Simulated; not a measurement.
# Sc3Ag3In3, PBEsol: a self-consistent calculation at fixed positions

Program: an electronic-structure code (development build), plane waves with its own PAW datasets. The cell is a known structure type with other elements put in, then strained and with its atoms displaced. It was generated, and needn't be a real material.

## Input

Lengths are in Å, energies in eV and positions fractional. Keys for the starting density, mixing and convergence are left out.

```yaml
crystal:
  lattice:
    - [3.444745, 6.074051, 0.069075]
    - [-3.534874, 6.126087, -0.081213]
    - [0.092078, -0.004294, 4.337424]
  atoms:
    - { symbol: Sc, position: [0.536844, 0.44256, 0.479393] }
    - { symbol: Sc, position: [0.425495, 0.990666, 0.48027] }
    - { symbol: Sc, position: [0.991964, 0.592576, 0.461577] }
    - { symbol: Ag, position: [0.283519, 0.746238, 0.98832] }
    - { symbol: Ag, position: [0.743895, 0.01429, 0.044184] }
    - { symbol: Ag, position: [0.999914, 0.244606, 0.965164] }
    - { symbol: In, position: [0.648857, 0.691664, 0.970486] }
    - { symbol: In, position: [0.311154, 0.361628, 0.968215] }
    - { symbol: In, position: [0.982038, 0.947935, 0.528479] }
kpoints:
  mp_grid: { grid: [3, 3, 4], shift: [0.5, 0.0, 0.0] }
magnetization:
  spin_polarized: false
scf:
  occupations: { method: fermi_dirac }
  lower_state_search: "off"
hamiltonian:
  pseudopotentials: { kind: paw }
  xc: pbesol
basis:
  ecutwfc: 420
```

## Result

- Free energy: -45478.3576 eV per cell, -5053.1508 eV per atom (its zero depends on the PAW datasets)
- Energy extrapolated to zero smearing: -45478.2473 eV per cell
- Valence electrons: 129
- k-points at the start of the run: 19
- Spin: not polarised

Electrons near each atom are the smooth valence density's integral over a sphere (radii in Å: Sc 1.40, Ag 1.40, In 1.40). The spheres may overlap, only waves up to 11 Å⁻¹ are summed, and the values aren't ionic charges.

| Atom | Electrons |
|---|---|
| Sc 1 | 9.44 |
| Sc 2 | 9.42 |
| Sc 3 | 9.59 |
| Ag 4 | 18.37 |
| Ag 5 | 18.25 |
| Ag 6 | 18.08 |
| In 7 | 11.86 |
| In 8 | 11.77 |
| In 9 | 11.75 |

Long-wave Fourier components of the smooth valence density, as its integral over the cell times exp(-iG·r), in electrons:

| h k l | d, Å | Re | Im |
|---|---|---|---|
| 1 1 0 | 6.100 | 10.2 | 3.31 |
| 0 1 0 | 6.094 | 9.26 | 6.36 |
| 1 0 0 | 6.016 | 5.01 | -1.33 |
| 0 0 1 | 4.334 | 30.9 | 1.73 |
| 0 1 -1 | 3.597 | 0.70 | -1.45 |
| 1 0 1 | 3.579 | 4.75 | 1.97 |
| 1 1 -1 | 3.536 | -2.98 | -9.01 |
| 1 2 0 | 3.536 | 4.32 | 15.5 |
| 1 1 1 | 3.531 | 10.6 | -5.03 |
| 2 1 0 | 3.490 | -3.90 | -10.8 |
| 1 -1 0 | 3.487 | 3.64 | 23.2 |
| 0 1 1 | 3.470 | 4.08 | -6.46 |
| 1 0 -1 | 3.458 | -4.93 | -3.78 |
| 2 2 0 | 3.050 | -3.98 | 3.92 |

This state isn't known to be the ground state.
